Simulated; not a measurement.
# C2Rb2Pd, r2SCAN: a self-consistent calculation at fixed positions

Program: an electronic-structure code (development build), plane waves with its own PAW datasets. The cell matches entry 1526412 of the Crystallography Open Database, at 1.015 times its volume per atom.

## Input

Lengths are in Å, energies in eV and positions fractional. Keys for the starting density, mixing and convergence are left out.

```yaml
crystal:
  lattice:
    - [2.692337, 4.663265, 0.0]
    - [-2.692337, 4.663265, 0.0]
    - [0.0, 0.0, 5.315031]
  atoms:
    - { symbol: C, position: [0.0, 0.0, 0.3809] }
    - { symbol: C, position: [0.0, 0.0, 0.6191] }
    - { symbol: Rb, position: [0.3333, 0.3334, 0.2775] }
    - { symbol: Rb, position: [0.6667, 0.6666, 0.7225] }
    - { symbol: Pd, position: [0.0, 0.0, 0.0] }
kpoints:
  mp_grid: { grid: [4, 4, 4], shift: [0.0, 0.0, 0.0] }
magnetization:
  spin_polarized: false
scf:
  occupations: { method: fermi_dirac }
  lower_state_search: "off"
hamiltonian:
  pseudopotentials: { kind: paw }
  xc: r2scan
basis:
  ecutwfc: 500
```

## Result

- Free energy: -14045.2698 eV per cell, -2809.0540 eV per atom (its zero depends on the PAW datasets)
- Energy extrapolated to zero smearing: -14045.2698 eV per cell
- Valence electrons: 44
- k-points at the start of the run: 24
- Spin: not polarised

Electrons near each atom are the smooth valence density's integral over a sphere (radii in Å: C 1.06, Rb 1.40, Pd 1.40). The spheres may overlap, only waves up to 11 Å⁻¹ are summed, and the values aren't ionic charges.

| Atom | Electrons |
|---|---|
| C 1 | 4.26 |
| C 2 | 4.26 |
| Rb 3 | 7.47 |
| Rb 4 | 7.47 |
| Pd 5 | 17.55 |

Long-wave Fourier components of the smooth valence density, as its integral over the cell times exp(-iG·r), in electrons:

| h k l | d, Å | Re | Im |
|---|---|---|---|
| 0 0 1 | 5.315 | 8.29 | 0.00 |
| 1 1 0 | 4.663 | 15.4 | 0.00 |
| 1 0 0 | 4.663 | 15.4 | 0.00 |
| 0 1 0 | 4.663 | 15.4 | 0.00 |
| 1 1 1 | 3.505 | 18.4 | 0.00 |
| 1 1 -1 | 3.505 | 1.36 | 0.00 |
| 1 0 1 | 3.505 | 1.36 | 0.00 |
| 1 0 -1 | 3.505 | 18.4 | 0.00 |
| 0 1 1 | 3.505 | 1.36 | 0.00 |
| 0 1 -1 | 3.505 | 18.4 | 0.00 |
| 2 1 0 | 2.692 | 21.7 | 0.00 |
| 1 2 0 | 2.692 | 21.7 | 0.00 |
| 1 -1 0 | 2.692 | 21.7 | 0.00 |
| 0 0 2 | 2.658 | 4.28 | 0.00 |

This state isn't known to be the ground state.
